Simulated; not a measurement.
# Cd2H4O4, r2SCAN: a self-consistent calculation at fixed positions

Program: an electronic-structure code (development build), plane waves with its own PAW datasets. The cell is strained, with displaced atoms. It was generated, and needn't be a real material.

## Input

Lengths are in Å, energies in eV and positions fractional. Keys for the starting density, mixing and convergence are left out.

```yaml
crystal:
  lattice:
    - [-0.084473, 0.024236, 3.483642]
    - [5.737455, 0.040328, 0.011649]
    - [2.862886, 5.128556, 1.785016]
  atoms:
    - { symbol: Cd, position: [0.856741, 0.853641, 0.303673] }
    - { symbol: Cd, position: [0.16098, 0.149884, 0.695378] }
    - { symbol: H, position: [0.156748, 0.667179, 0.683592] }
    - { symbol: H, position: [0.835388, 0.363679, 0.321973] }
    - { symbol: H, position: [0.825266, 0.509927, 0.000438] }
    - { symbol: O, position: [0.487358, 0.120725, 0.004583] }
    - { symbol: O, position: [0.225924, 0.588921, 0.566279] }
    - { symbol: O, position: [0.769484, 0.155254, 0.447272] }
    - { symbol: H, position: [0.245362, 0.665194, 0.999613] }
    - { symbol: O, position: [0.938359, 0.69301, 0.995842] }
kpoints:
  mp_grid: { grid: [6, 4, 4], shift: [0.5, 0.5, 0.0] }
magnetization:
  spin_polarized: false
scf:
  occupations: { method: fermi_dirac, width: 0.0686 }
  lower_state_search: "off"
hamiltonian:
  pseudopotentials: { kind: paw }
  xc: r2scan
basis:
  ecutwfc: 500
```

## Result

- Free energy: -18872.4702 eV per cell, -1887.2470 eV per atom (its zero depends on the PAW datasets)
- Energy extrapolated to zero smearing: -18872.4701 eV per cell
- Valence electrons: 68
- k-points at the start of the run: 48
- Spin: not polarised

Electrons near each atom are the smooth valence density's integral over a sphere (radii in Å: Cd 1.40, H 0.66, O 0.95). The spheres may overlap, only waves up to 11 Å⁻¹ are summed, and the values aren't ionic charges.

| Atom | Electrons |
|---|---|
| Cd 1 | 18.64 |
| Cd 2 | 18.69 |
| H 3 | 1.01 |
| H 4 | 0.89 |
| H 5 | 0.75 |
| O 6 | 5.51 |
| O 7 | 5.82 |
| O 8 | 5.78 |
| H 9 | 0.78 |
| O 10 | 5.83 |

Long-wave Fourier components of the smooth valence density, as its integral over the cell times exp(-iG·r), in electrons:

| h k l | d, Å | Re | Im |
|---|---|---|---|
| 0 0 1 | 5.096 | -9.80 | 0.40 |
| 0 1 1 | 5.030 | 17.8 | 0.25 |
| 0 1 0 | 4.968 | 18.9 | -0.03 |
| 1 0 1 | 3.311 | 19.1 | 0.67 |
| 1 0 0 | 3.282 | 18.1 | 0.44 |
| 1 -1 0 | 3.007 | 16.0 | -3.06 |
| 1 1 1 | 2.948 | 12.7 | -1.81 |
| 0 1 2 | 2.942 | -20.7 | 4.28 |
| 0 1 -1 | 2.904 | -19.8 | 5.56 |
| 0 2 1 | 2.868 | 24.3 | 0.53 |
| 1 -1 1 | 2.595 | -5.36 | -12.2 |
| 1 -1 -1 | 2.584 | -5.69 | -12.0 |
| 1 1 2 | 2.574 | -8.43 | 10.8 |
| 0 0 2 | 2.548 | -4.66 | -0.62 |

This state isn't known to be the ground state.
